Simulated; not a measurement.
# Cs2F8Au2, r2SCAN: a self-consistent calculation at fixed positions

Program: an electronic-structure code (development build), plane waves with its own PAW datasets. The cell is a known structure type with other elements put in, at an estimated volume. It was generated, and needn't be a real material.

## Input

Lengths are in Å, energies in eV and positions fractional. Keys for the starting density, mixing and convergence are left out.

```yaml
crystal:
  lattice:
    - [0.0, 6.177036, 0.0]
    - [6.177036, 0.0, 0.0]
    - [3.088518, 3.088518, -5.922159]
  atoms:
    - { symbol: Cs, position: [0.25, 0.25, 0.5] }
    - { symbol: Cs, position: [0.75, 0.75, 0.5] }
    - { symbol: F, position: [0.781, 0.281, 0.762] }
    - { symbol: F, position: [0.281, 0.457, 0.762] }
    - { symbol: F, position: [0.457, 0.957, 0.762] }
    - { symbol: F, position: [0.957, 0.781, 0.762] }
    - { symbol: F, position: [0.719, 0.543, 0.238] }
    - { symbol: F, position: [0.219, 0.719, 0.238] }
    - { symbol: F, position: [0.043, 0.219, 0.238] }
    - { symbol: F, position: [0.543, 0.043, 0.238] }
    - { symbol: Au, position: [0.5, 0.0, 0.0] }
    - { symbol: Au, position: [0.0, 0.5, 0.0] }
kpoints:
  mp_grid: { grid: [4, 4, 3], shift: [0.5, 0.5, 0.0] }
magnetization:
  spin_polarized: false
scf:
  occupations: { method: fermi_dirac }
  lower_state_search: "off"
hamiltonian:
  pseudopotentials: { kind: paw }
  xc: r2scan
basis:
  ecutwfc: 500
```

## Result

- Free energy: -44176.1065 eV per cell, -3681.3422 eV per atom (its zero depends on the PAW datasets)
- Energy extrapolated to zero smearing: -44176.1065 eV per cell
- Valence electrons: 112
- k-points at the start of the run: 16
- Spin: not polarised

Electrons near each atom are the smooth valence density's integral over a sphere (radii in Å: Cs 1.40, F 0.96, Au 1.40). The spheres may overlap, only waves up to 11 Å⁻¹ are summed, and the values aren't ionic charges.

| Atom | Electrons |
|---|---|
| Cs 1 | 6.76 |
| Cs 2 | 6.76 |
| F 3 | 6.69 |
| F 4 | 6.69 |
| F 5 | 6.69 |
| F 6 | 6.69 |
| F 7 | 6.69 |
| F 8 | 6.69 |
| F 9 | 6.69 |
| F 10 | 6.69 |
| Au 11 | 17.90 |
| Au 12 | 17.90 |

Long-wave Fourier components of the smooth valence density, as its integral over the cell times exp(-iG·r), in electrons:

| h k l | d, Å | Re | Im |
|---|---|---|---|
| 0 0 1 | 5.922 | 23.4 | 0.00 |
| 1 1 1 | 4.368 | -32.6 | 0.00 |
| 1 -1 0 | 4.368 | -32.6 | 0.00 |
| 1 1 0 | 3.515 | -34.8 | 0.00 |
| 1 1 2 | 3.515 | -34.8 | 0.00 |
| 1 -1 1 | 3.515 | -34.8 | 0.00 |
| 1 -1 -1 | 3.515 | -34.8 | 0.00 |
| 0 2 1 | 3.088 | 10.0 | 0.00 |
| 2 0 1 | 3.088 | 10.0 | 0.00 |
| 0 0 2 | 2.961 | -14.3 | 0.00 |
| 0 2 0 | 2.739 | 14.7 | 0.00 |
| 0 2 2 | 2.739 | 14.7 | 0.00 |
| 2 0 0 | 2.739 | 14.7 | 0.00 |
| 2 0 2 | 2.739 | 14.7 | 0.00 |

This state isn't known to be the ground state.
